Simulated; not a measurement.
# K2CdSe2Co6, PBE: a self-consistent calculation at fixed positions

Program: an electronic-structure code (development build), plane waves with its own PAW datasets. The cell is disordered. It was generated, and needn't be a real material.

## Input

Lengths are in Å, energies in eV and positions fractional. Keys for the starting density, mixing and convergence are left out.

```yaml
crystal:
  lattice:
    - [6.410862, 0.5761, -0.773818]
    - [0.197949, 6.078324, -0.276721]
    - [1.13126, -0.463935, 5.40167]
  atoms:
    - { symbol: K, position: [0.132947, 0.780216, 0.894694], spin: 0.0 }
    - { symbol: K, position: [0.720481, 0.067822, 0.669327], spin: 0.0 }
    - { symbol: Cd, position: [0.981722, 0.405183, 0.470638], spin: 0.0 }
    - { symbol: Se, position: [0.678448, 0.574392, 0.872585], spin: 0.0 }
    - { symbol: Se, position: [0.799551, 0.713935, 0.255962], spin: 0.0 }
    - { symbol: Co, position: [0.641812, 0.292855, 0.218499], spin: 3.0 }
    - { symbol: Co, position: [0.200066, 0.992271, 0.438203], spin: 3.0 }
    - { symbol: Co, position: [0.312881, 0.581268, 0.329987], spin: 3.0 }
    - { symbol: Co, position: [0.298449, 0.311074, 0.713694], spin: 3.0 }
    - { symbol: Co, position: [0.999282, 0.26992, 0.005339], spin: 3.0 }
    - { symbol: Co, position: [0.501025, 0.93468, 0.109465], spin: 3.0 }
kpoints:
  mp_grid: { grid: [3, 3, 4], shift: [0.5, 0.0, 0.5] }
magnetization:
  spin_polarized: true
scf:
  occupations: { method: fermi_dirac }
hamiltonian:
  pseudopotentials: { kind: paw }
  xc: pbe
basis:
  ecutwfc: 420
```

## Result

- Free energy: -53015.5708 eV per cell, -4819.5973 eV per atom (its zero depends on the PAW datasets)
- Energy extrapolated to zero smearing: -53015.3445 eV per cell
- Valence electrons: 172
- k-points at the start of the run: 18
- Spin: collinear
- Total spin moment of the cell: about 10.7 μB

Electrons near each atom are the smooth valence density's integral over a sphere (radii in Å: K 1.40, Cd 1.40, Se 1.40, Co 1.39). The spheres may overlap, only waves up to 11 Å⁻¹ are summed, and the values aren't ionic charges. The spin moments are the program's own, from other spheres that don't overlap.

| Atom | Electrons | Spin moment, μB |
|---|---|---|
| K 1 | 8.00 | -0.02 |
| K 2 | 8.02 | -0.02 |
| Cd 3 | 18.99 | -0.03 |
| Se 4 | 15.06 | 0.03 |
| Se 5 | 15.11 | 0.02 |
| Co 6 | 16.29 | 1.80 |
| Co 7 | 16.25 | 1.93 |
| Co 8 | 16.15 | 1.90 |
| Co 9 | 16.24 | 1.79 |
| Co 10 | 16.26 | 1.86 |
| Co 11 | 16.37 | 1.70 |

Long-wave Fourier components of the smooth valence density, as its integral over the cell times exp(-iG·r), in electrons:

| h k l | d, Å | Re | Im |
|---|---|---|---|
| 1 0 0 | 6.402 | 4.00 | -1.45 |
| 0 1 0 | 5.986 | -18.1 | -15.8 |
| 0 0 1 | 5.473 | -0.63 | -26.0 |
| 1 1 0 | 4.706 | -15.2 | -23.0 |
| 1 0 1 | 4.370 | -5.47 | 31.0 |
| 0 1 -1 | 4.335 | -9.30 | 6.58 |
| 1 -1 0 | 4.101 | -7.41 | 3.11 |
| 1 0 -1 | 3.978 | -23.5 | 16.0 |
| 0 1 1 | 3.796 | 18.4 | 3.08 |
| 1 1 -1 | 3.631 | 1.90 | -2.40 |
| 1 -1 1 | 3.550 | -2.48 | 26.1 |
| 1 1 1 | 3.509 | -4.56 | -17.3 |
| 2 0 0 | 3.201 | -15.1 | -10.1 |
| 1 -1 -1 | 3.066 | 1.18 | -18.1 |

This state isn't known to be the ground state.
